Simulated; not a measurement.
# GaO2Cu, r2SCAN with spin-orbit coupling: a self-consistent calculation at fixed positions

Program: an electronic-structure code (development build), plane waves with its own PAW datasets. The cell is strained, with displaced atoms. It was generated, and needn't be a real material.

## Input

Lengths are in Å, energies in eV and positions fractional. Keys for the starting density, mixing and convergence are left out.

```yaml
crystal:
  lattice:
    - [0.80812, -1.407489, -2.639747]
    - [-0.019623, 1.557133, -2.614832]
    - [5.159573, 1.286927, 2.612112]
  atoms:
    - { symbol: Ga, position: [0.463507, 0.438226, 0.490364] }
    - { symbol: O, position: [0.126626, 0.043701, 0.317609] }
    - { symbol: O, position: [0.907407, 0.860272, 0.651892] }
    - { symbol: Cu, position: [0.99397, 0.016925, 0.001636], spin: 1, spin_axis: [0.87088, 0.21722, 0.44089] }
kpoints:
  mp_grid: { grid: [7, 7, 3], shift: [0.0, 0.5, 0.0] }
magnetization:
  noncollinear: true
  spin_orbit: true
scf:
  occupations: { method: fermi_dirac, width: 0.0772 }
hamiltonian:
  pseudopotentials: { kind: paw_fr }
  xc: r2scan
basis:
  ecutwfc: 500
```

## Result

- Free energy: -11554.8558 eV per cell, -2888.7140 eV per atom (its zero depends on the PAW datasets)
- Energy extrapolated to zero smearing: -11554.8558 eV per cell
- Valence electrons: 44
- k-points at the start of the run: 147
- Spin: spinor wavefunctions, with every site's spin moment under 0.01 μB

Electrons near each atom are the smooth valence density's integral over a sphere (radii in Å: Ga 1.40, O 0.95, Cu 1.40). The spheres may overlap, only waves up to 11 Å⁻¹ are summed, and the values aren't ionic charges.

| Atom | Electrons |
|---|---|
| Ga 1 | 12.93 |
| O 2 | 5.82 |
| O 3 | 5.79 |
| Cu 4 | 18.85 |

Long-wave Fourier components of the smooth valence density, as the integral over the cell of the density times exp(-iG·r), in electrons:

| h k l | d, Å | Re | Im |
|---|---|---|---|
| 0 0 1 | 5.648 | 0.57 | -1.40 |
| 0 0 2 | 2.824 | 18.6 | -0.08 |
| 1 0 0 | 2.663 | 11.9 | -2.09 |
| 1 1 -1 | 2.626 | 12.0 | -4.66 |
| 0 1 0 | 2.597 | 12.3 | -2.55 |
| 1 0 -1 | 2.543 | 22.8 | 1.73 |
| 0 1 -1 | 2.538 | 21.5 | 1.45 |
| 1 1 0 | 2.534 | 22.3 | 4.28 |
| 1 0 1 | 2.294 | 13.2 | 2.64 |
| 1 1 -2 | 2.253 | 12.3 | 3.05 |
| 0 1 1 | 2.214 | 13.3 | -0.54 |
| 0 1 -2 | 2.109 | -0.95 | -3.59 |
| 1 1 1 | 2.089 | 0.12 | -7.29 |
| 1 0 -2 | 2.081 | -1.16 | 1.69 |

This state isn't known to be the ground state.
